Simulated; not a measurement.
# Ca2Tb2F12, PBE: a self-consistent calculation at fixed positions

Program: an electronic-structure code (development build), plane waves with its own PAW datasets. The cell is disordered. It was generated, and needn't be a real material.

## Input

Lengths are in Å, energies in eV and positions fractional. Keys for the starting density, mixing and convergence are left out.

```yaml
crystal:
  lattice:
    - [7.117516, 0.263091, 0.974455]
    - [0.323022, 6.346134, -0.74054]
    - [0.420846, -1.38889, 5.480427]
  atoms:
    - { symbol: Ca, position: [0.835683, 0.792338, 0.303883] }
    - { symbol: Ca, position: [0.270829, 0.125188, 0.254467] }
    - { symbol: Tb, position: [0.980653, 0.229549, 0.863791] }
    - { symbol: Tb, position: [0.499947, 0.259062, 0.747921] }
    - { symbol: F, position: [0.468416, 0.708814, 0.027458] }
    - { symbol: F, position: [0.282139, 0.921509, 0.785754] }
    - { symbol: F, position: [0.692156, 0.467221, 0.455319] }
    - { symbol: F, position: [0.197579, 0.492385, 0.67553] }
    - { symbol: F, position: [0.238978, 0.843722, 0.48085] }
    - { symbol: F, position: [0.715748, 0.570335, 0.906418] }
    - { symbol: F, position: [0.094402, 0.7763, 0.758232] }
    - { symbol: F, position: [0.514636, 0.823908, 0.717316] }
    - { symbol: F, position: [0.732443, 0.704806, 0.697022] }
    - { symbol: F, position: [0.943241, 0.579116, 0.720757] }
    - { symbol: F, position: [0.848516, 0.870313, 0.900651] }
    - { symbol: F, position: [0.928339, 0.333976, 0.379507] }
kpoints:
  mp_grid: { grid: [3, 3, 4], shift: [0.5, 0.5, 0.0] }
magnetization:
  spin_polarized: false
scf:
  occupations: { method: fermi_dirac }
  lower_state_search: "off"
hamiltonian:
  pseudopotentials: { kind: paw }
  xc: pbe
basis:
  ecutwfc: 420
```

## Result

- Free energy: -33186.3341 eV per cell, -2074.1459 eV per atom (its zero depends on the PAW datasets)
- Energy extrapolated to zero smearing: -33185.3804 eV per cell
- Valence electrons: 142
- k-points at the start of the run: 19
- Spin: not polarised

Electrons near each atom are the smooth valence density's integral over a sphere (radii in Å: Ca 1.40, Tb 1.40, F 0.96). The spheres may overlap, only waves up to 11 Å⁻¹ are summed, and the values aren't ionic charges.

| Atom | Electrons |
|---|---|
| Ca 1 | 8.27 |
| Ca 2 | 8.36 |
| Tb 3 | 16.74 |
| Tb 4 | 16.74 |
| F 5 | 6.64 |
| F 6 | 6.71 |
| F 7 | 6.67 |
| F 8 | 6.66 |
| F 9 | 6.67 |
| F 10 | 6.72 |
| F 11 | 6.69 |
| F 12 | 6.63 |
| F 13 | 6.74 |
| F 14 | 6.71 |
| F 15 | 6.74 |
| F 16 | 6.66 |

Long-wave Fourier components of the smooth valence density, as its integral over the cell times exp(-iG·r), in electrons:

| h k l | d, Å | Re | Im |
|---|---|---|---|
| 1 0 0 | 6.968 | 8.26 | 6.87 |
| 0 1 0 | 5.921 | -4.74 | 7.08 |
| 0 0 1 | 5.158 | 1.00 | 48.4 |
| 0 1 -1 | 4.898 | 9.60 | 4.74 |
| 1 1 0 | 4.893 | -9.18 | -22.2 |
| 1 0 1 | 4.712 | 1.13 | 2.32 |
| 1 -1 0 | 4.208 | 4.54 | -15.6 |
| 1 -1 1 | 4.207 | 17.4 | 7.64 |
| 1 1 -1 | 3.834 | 9.48 | -4.80 |
| 1 0 -1 | 3.745 | 1.05 | 6.43 |
| 2 0 0 | 3.484 | 4.59 | 10.3 |
| 0 1 1 | 3.323 | 3.82 | -6.58 |
| 1 1 1 | 3.321 | -6.22 | -6.02 |
| 2 0 1 | 3.267 | 25.5 | 29.9 |

This state isn't known to be the ground state.
